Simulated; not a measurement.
# Mn2, LDA: a self-consistent calculation at fixed positions

Program: an electronic-structure code (development build), plane waves with its own PAW datasets. The cell is a known structure type with other elements put in, at an estimated volume. It was generated, and needn't be a real material.

## Input

Lengths are in Å, energies in eV and positions fractional. Keys for the starting density, mixing and convergence are left out.

```yaml
crystal:
  lattice:
    - [3.00096446, 0.0, 0.0]
    - [0.0, 3.00096446, 0.0]
    - [0.0, 0.0, 3.00096446]
  atoms:
    - { symbol: Mn, position: [0.0, 0.0, 0.0], spin: 4.43, spin_axis: [0.0, 0.0, 1.0] }
    - { symbol: Mn, position: [0.5, 0.5, 0.5], spin: 4.43, spin_axis: [1.0, 0.0, 0.0] }
kpoints:
  mp_grid: { grid: [6, 6, 6], shift: [0.5, 0.5, 0.5] }
magnetization:
  noncollinear: true
  spin_orbit: false
scf:
  occupations: { method: fermi_dirac }
hamiltonian:
  pseudopotentials: { kind: paw }
  xc: lda
basis:
  ecutwfc: 420
```

## Result

The moments were held by a constraint that the input above leaves out: spin_locking {"lock_directions": true}.

- Free energy: -7681.3835 eV per cell, -3840.6917 eV per atom (its zero depends on the PAW datasets)
- Energy extrapolated to zero smearing: -7681.3106 eV per cell
- Valence electrons: 30
- k-points at the start of the run: 10
- Spin: spinor wavefunctions
- Total spin moment of the cell: about (2.2, 0.0, 2.2) μB

Electrons near each atom are the smooth valence density's integral over a sphere (radii in Å: Mn 1.40). The spheres may overlap, only waves up to 11 Å⁻¹ are summed, and the values aren't ionic charges. The spin moments are the program's own, under a smooth weight round each atom that overlaps its neighbours', so an atom can show some of a neighbour's spin and they needn't add up to the total.

| Atom | Electrons | Spin moment (x, y, z), μB |
|---|---|---|
| Mn 1 | 14.56 | 0.04, 0.00, 2.04 |
| Mn 2 | 14.56 | 2.04, 0.00, 0.04 |

Long-wave Fourier components of the smooth valence density, as its integral over the cell times exp(-iG·r), in electrons:

| h k l | d, Å | Re | Im |
|---|---|---|---|
| 0 1 1 | 2.122 | 15.8 | 0.00 |
| 0 1 -1 | 2.122 | 15.8 | 0.00 |
| 1 0 1 | 2.122 | 15.8 | 0.00 |
| 1 0 -1 | 2.122 | 15.8 | 0.00 |
| 1 1 0 | 2.122 | 15.8 | 0.00 |
| 1 -1 0 | 2.122 | 15.8 | 0.00 |
| 0 0 2 | 1.500 | 10.4 | 0.00 |
| 0 2 0 | 1.500 | 10.4 | 0.00 |
| 2 0 0 | 1.500 | 10.4 | 0.00 |
| 1 1 2 | 1.225 | 7.12 | 0.00 |
| 1 1 -2 | 1.225 | 7.12 | 0.00 |
| 1 2 1 | 1.225 | 7.12 | 0.00 |
| 1 2 -1 | 1.225 | 7.12 | 0.00 |
| 1 -2 1 | 1.225 | 7.12 | 0.00 |
